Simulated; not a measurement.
# W2S3Se, HSE06: a self-consistent calculation at fixed positions

Program: an electronic-structure code (development build), plane waves with its own PAW datasets. The cell is a crystal's, with a point defect. It was generated, and needn't be a real material.

## Input

Lengths are in Å, energies in eV and positions fractional. Keys for the starting density, mixing and convergence are left out.

```yaml
crystal:
  lattice:
    - [1.513494, 2.858513, 0.094759]
    - [-1.635955, 2.929216, 0.04176]
    - [0.207124, 0.308032, 12.747943]
  atoms:
    - { symbol: W, position: [0.323874, 0.342833, 0.249015] }
    - { symbol: W, position: [0.676051, 0.655849, 0.749934] }
    - { symbol: S, position: [0.324139, 0.320192, 0.623066] }
    - { symbol: Se, position: [0.678171, 0.650053, 0.124512] }
    - { symbol: S, position: [0.338938, 0.340526, 0.880423] }
    - { symbol: S, position: [0.664984, 0.6941, 0.384937] }
kpoints:
  mp_grid: { grid: [4, 4, 1], shift: [0, 0, 0] }
magnetization:
  spin_polarized: false
scf:
  occupations: { method: methfessel_paxton, width: 0.1301 }
hamiltonian:
  pseudopotentials: { kind: paw }
  xc: hse06
basis:
  ecutwfc: 420
```

## Result

The hybrid ran on the mesh above. Its free energy and density were then corrected to a 7×6×2 mesh, by adding the change that a PBE run showed between the two meshes.

- Free energy: -28953.2312 eV per cell, -4825.5385 eV per atom (its zero depends on the PAW datasets)
- Valence electrons: 62
- k-points at the start of the run: 10
- Spin: not polarised

Electrons near each atom are the smooth valence density's integral over a sphere (radii in Å: W 1.40, S 1.32, Se 1.40). The spheres may overlap, only waves up to 11 Å⁻¹ are summed, and the values aren't ionic charges.

| Atom | Electrons |
|---|---|
| W 1 | 12.53 |
| W 2 | 12.40 |
| S 3 | 5.45 |
| Se 4 | 15.41 |
| S 5 | 5.39 |
| S 6 | 5.34 |

Long-wave Fourier components of the smooth valence density, as its integral over the cell times exp(-iG·r), in electrons:

| h k l | d, Å | Re | Im |
|---|---|---|---|
| 0 0 1 | 12.731 | 6.92 | -6.88 |
| 0 0 2 | 6.366 | -22.5 | -9.68 |
| 0 0 3 | 4.244 | -6.83 | -6.52 |
| 0 0 4 | 3.183 | -4.22 | 1.06 |
| 1 1 0 | 2.889 | -16.0 | -7.13 |
| 1 1 1 | 2.848 | -0.79 | -2.10 |
| 0 1 0 | 2.816 | -16.7 | 6.52 |
| 1 1 -1 | 2.788 | -3.45 | -7.73 |
| 0 1 -1 | 2.754 | -2.97 | 1.13 |
| 0 1 1 | 2.746 | -4.90 | 7.62 |
| 1 0 0 | 2.712 | -13.3 | 7.24 |
| 1 0 1 | 2.682 | -3.67 | 7.49 |
| 1 1 2 | 2.681 | -1.47 | 3.82 |
| 1 0 -1 | 2.625 | -1.36 | 2.67 |

This state isn't known to be the ground state.
